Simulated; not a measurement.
# O6Ca2Pt2, PBE0: a self-consistent calculation at fixed positions

Program: an electronic-structure code (development build), plane waves with its own PAW datasets. The cell matches entry 4343862 of the Crystallography Open Database, at 0.995 times its volume per atom.

## Input

Lengths are in Å, energies in eV and positions fractional. Keys for the starting density, mixing and convergence are left out.

```yaml
crystal:
  lattice:
    - [3.118428, 0.0, 0.0]
    - [1.559214, -4.948428, 0.0]
    - [0.0, 0.0, -7.334677]
  atoms:
    - { symbol: O, position: [0.916, 0.168, 0.75] }
    - { symbol: O, position: [0.084, 0.832, 0.25] }
    - { symbol: Ca, position: [0.2508, 0.4984, 0.75] }
    - { symbol: Ca, position: [0.7492, 0.5016, 0.25] }
    - { symbol: O, position: [0.6245, 0.751, 0.9553] }
    - { symbol: O, position: [0.3755, 0.249, 0.4553] }
    - { symbol: O, position: [0.3755, 0.249, 0.0447] }
    - { symbol: O, position: [0.6245, 0.751, 0.5447] }
    - { symbol: Pt, position: [0.0, 0.0, 0.0] }
    - { symbol: Pt, position: [0.0, 0.0, 0.5] }
kpoints:
  mp_grid: { grid: [4, 2, 2], shift: [0, 0, 0] }
magnetization:
  spin_polarized: false
scf:
  occupations: { method: fermi_dirac, width: 0.0745 }
hamiltonian:
  pseudopotentials: { kind: paw }
  xc: pbe0
basis:
  ecutwfc: 420
```

## Result

The hybrid ran on the mesh above. Its free energy and density were then corrected to a 6×4×3 mesh, by adding the change that a PBE run showed between the two meshes.

- Free energy: -32085.2372 eV per cell, -3208.5237 eV per atom (its zero depends on the PAW datasets)
- Valence electrons: 92
- k-points at the start of the run: 12
- Spin: not polarised

Electrons near each atom are the smooth valence density's integral over a sphere (radii in Å: O 0.95, Ca 1.40, Pt 1.40). The spheres may overlap, only waves up to 11 Å⁻¹ are summed, and the values aren't ionic charges.

| Atom | Electrons |
|---|---|
| O 1 | 5.78 |
| O 2 | 5.78 |
| Ca 3 | 8.63 |
| Ca 4 | 8.63 |
| O 5 | 5.75 |
| O 6 | 5.75 |
| O 7 | 5.75 |
| O 8 | 5.75 |
| Pt 9 | 17.52 |
| Pt 10 | 17.52 |

Long-wave Fourier components of the smooth valence density, as its integral over the cell times exp(-iG·r), in electrons:

| h k l | d, Å | Re | Im |
|---|---|---|---|
| 0 1 0 | 4.948 | 19.1 | 0.00 |
| 0 1 1 | 4.102 | 3.48 | 0.00 |
| 0 1 -1 | 4.102 | -3.48 | 0.00 |
| 0 0 2 | 3.667 | 18.4 | 0.00 |
| 1 0 0 | 2.974 | 16.0 | 0.00 |
| 1 1 0 | 2.974 | 16.0 | 0.00 |
| 0 1 2 | 2.946 | 27.6 | 0.00 |
| 0 1 -2 | 2.946 | 27.6 | 0.00 |
| 1 0 1 | 2.756 | 2.87 | 0.00 |
| 1 0 -1 | 2.756 | -2.87 | 0.00 |
| 1 1 1 | 2.756 | -2.87 | 0.00 |
| 1 1 -1 | 2.756 | 2.87 | 0.00 |
| 0 2 0 | 2.474 | 7.19 | 0.00 |
| 0 2 1 | 2.344 | 5.98 | 0.00 |

This state isn't known to be the ground state.
